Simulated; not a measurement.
# Te6Pb2, PBE: a self-consistent calculation at fixed positions

Program: an electronic-structure code (development build), plane waves with its own PAW datasets. The cell is a known structure type with other elements put in, then strained and with its atoms displaced. It was generated, and needn't be a real material.

## Input

Lengths are in Å, energies in eV and positions fractional. Keys for the starting density, mixing and convergence are left out.

```yaml
crystal:
  lattice:
    - [5.94755, 0.000809, 0.00217]
    - [0.000809, 5.956281, 0.001645]
    - [0.00217, 0.001645, 5.94781]
  atoms:
    - { symbol: Te, position: [0.265181, 0.987141, 0.488557] }
    - { symbol: Te, position: [0.482484, 0.792395, 0.961936] }
    - { symbol: Te, position: [0.773524, 0.957867, 0.497866] }
    - { symbol: Te, position: [0.501138, 0.279354, 0.983053] }
    - { symbol: Te, position: [0.022021, 0.531123, 0.778913] }
    - { symbol: Te, position: [0.997351, 0.51338, 0.237708] }
    - { symbol: Pb, position: [0.009757, 0.041046, 0.030405] }
    - { symbol: Pb, position: [0.487986, 0.491443, 0.510855] }
kpoints:
  mp_grid: { grid: [3, 3, 3], shift: [0.5, 0.0, 0.5] }
magnetization:
  spin_polarized: false
scf:
  occupations: { method: fermi_dirac }
  lower_state_search: "off"
hamiltonian:
  pseudopotentials: { kind: paw }
  xc: pbe
basis:
  ecutwfc: 420
```

## Result

- Free energy: -65690.3149 eV per cell, -8211.2894 eV per atom (its zero depends on the PAW datasets)
- Energy extrapolated to zero smearing: -65690.1843 eV per cell
- Valence electrons: 124
- k-points at the start of the run: 14
- Spin: not polarised

Electrons near each atom are the smooth valence density's integral over a sphere (radii in Å: Te 1.40, Pb 1.40). The spheres may overlap, only waves up to 11 Å⁻¹ are summed, and the values aren't ionic charges.

| Atom | Electrons |
|---|---|
| Te 1 | 14.09 |
| Te 2 | 14.05 |
| Te 3 | 14.07 |
| Te 4 | 14.07 |
| Te 5 | 14.10 |
| Te 6 | 14.11 |
| Pb 7 | 11.98 |
| Pb 8 | 11.94 |

Long-wave Fourier components of the smooth valence density, as its integral over the cell times exp(-iG·r), in electrons:

| h k l | d, Å | Re | Im |
|---|---|---|---|
| 0 1 0 | 5.956 | 0.55 | 4.63 |
| 0 0 1 | 5.948 | 2.86 | 1.91 |
| 1 0 0 | 5.947 | 0.71 | -4.73 |
| 0 1 1 | 4.210 | -9.38 | -8.58 |
| 1 1 0 | 4.209 | -5.13 | 2.69 |
| 1 -1 0 | 4.208 | -3.81 | -1.21 |
| 0 1 -1 | 4.208 | -3.25 | -3.35 |
| 1 0 1 | 4.207 | -0.06 | -8.03 |
| 1 0 -1 | 4.204 | -2.76 | 5.52 |
| 1 1 1 | 3.437 | -3.78 | -3.17 |
| 1 -1 1 | 3.435 | -9.20 | -0.39 |
| 1 -1 -1 | 3.435 | -5.26 | 2.62 |
| 1 1 -1 | 3.434 | 1.22 | -2.38 |
| 0 2 0 | 2.978 | 31.8 | 6.37 |

This state isn't known to be the ground state.
